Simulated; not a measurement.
# YGe2Al2, PBE: a self-consistent calculation at fixed positions

Program: an electronic-structure code (development build), plane waves with its own PAW datasets. The cell is strained, with displaced atoms. It was generated, and needn't be a real material.

## Input

Lengths are in Å, energies in eV and positions fractional. Keys for the starting density, mixing and convergence are left out.

```yaml
crystal:
  lattice:
    - [3.944474, -0.082254, -0.139213]
    - [-2.043471, 3.66035, 0.140879]
    - [-0.221781, 0.131109, 6.999197]
  atoms:
    - { symbol: "Y", position: [0.032593, 0.981655, 0.010783] }
    - { symbol: Ge, position: [0.378276, 0.659416, 0.268157] }
    - { symbol: Ge, position: [0.626466, 0.313346, 0.769565] }
    - { symbol: Al, position: [0.267901, 0.718896, 0.653667] }
    - { symbol: Al, position: [0.670025, 0.280798, 0.353031] }
kpoints:
  mp_grid: { grid: [5, 5, 3], shift: [0.0, 0.5, 0.0] }
magnetization:
  spin_polarized: false
scf:
  occupations: { method: fermi_dirac }
  lower_state_search: "off"
hamiltonian:
  pseudopotentials: { kind: paw }
  xc: pbe
basis:
  ecutwfc: 420
```

## Result

- Free energy: -13514.6863 eV per cell, -2702.9373 eV per atom (its zero depends on the PAW datasets)
- Energy extrapolated to zero smearing: -13514.6458 eV per cell
- Valence electrons: 45
- k-points at the start of the run: 38
- Spin: not polarised

Electrons near each atom are the smooth valence density's integral over a sphere (radii in Å: Y 1.40, Ge 1.40, Al 1.40). The spheres may overlap, only waves up to 11 Å⁻¹ are summed, and the values aren't ionic charges.

| Atom | Electrons |
|---|---|
| Y 1 | 8.97 |
| Ge 2 | 13.32 |
| Ge 3 | 13.31 |
| Al 4 | 2.18 |
| Al 5 | 2.24 |

Long-wave Fourier components of the smooth valence density, as its integral over the cell times exp(-iG·r), in electrons:

| h k l | d, Å | Re | Im |
|---|---|---|---|
| 0 0 1 | 6.984 | 6.81 | -0.58 |
| 0 1 0 | 3.615 | -3.97 | -0.14 |
| 1 -1 0 | 3.514 | -1.77 | -1.64 |
| 0 0 2 | 3.492 | -15.0 | 4.16 |
| 1 0 0 | 3.402 | -9.43 | -1.09 |
| 0 1 1 | 3.259 | 22.8 | -0.28 |
| 1 -1 -1 | 3.240 | -12.8 | -1.56 |
| 0 1 -1 | 3.164 | -10.9 | -2.58 |
| 1 0 -1 | 3.107 | 18.5 | 0.51 |
| 1 -1 1 | 3.047 | 23.3 | -6.08 |
| 1 0 1 | 3.012 | -7.66 | 0.57 |
| 1 -1 -2 | 2.577 | 9.20 | -0.12 |
| 0 1 2 | 2.558 | 12.8 | -1.37 |
| 1 0 -2 | 2.487 | 16.3 | 2.55 |

This state isn't known to be the ground state.
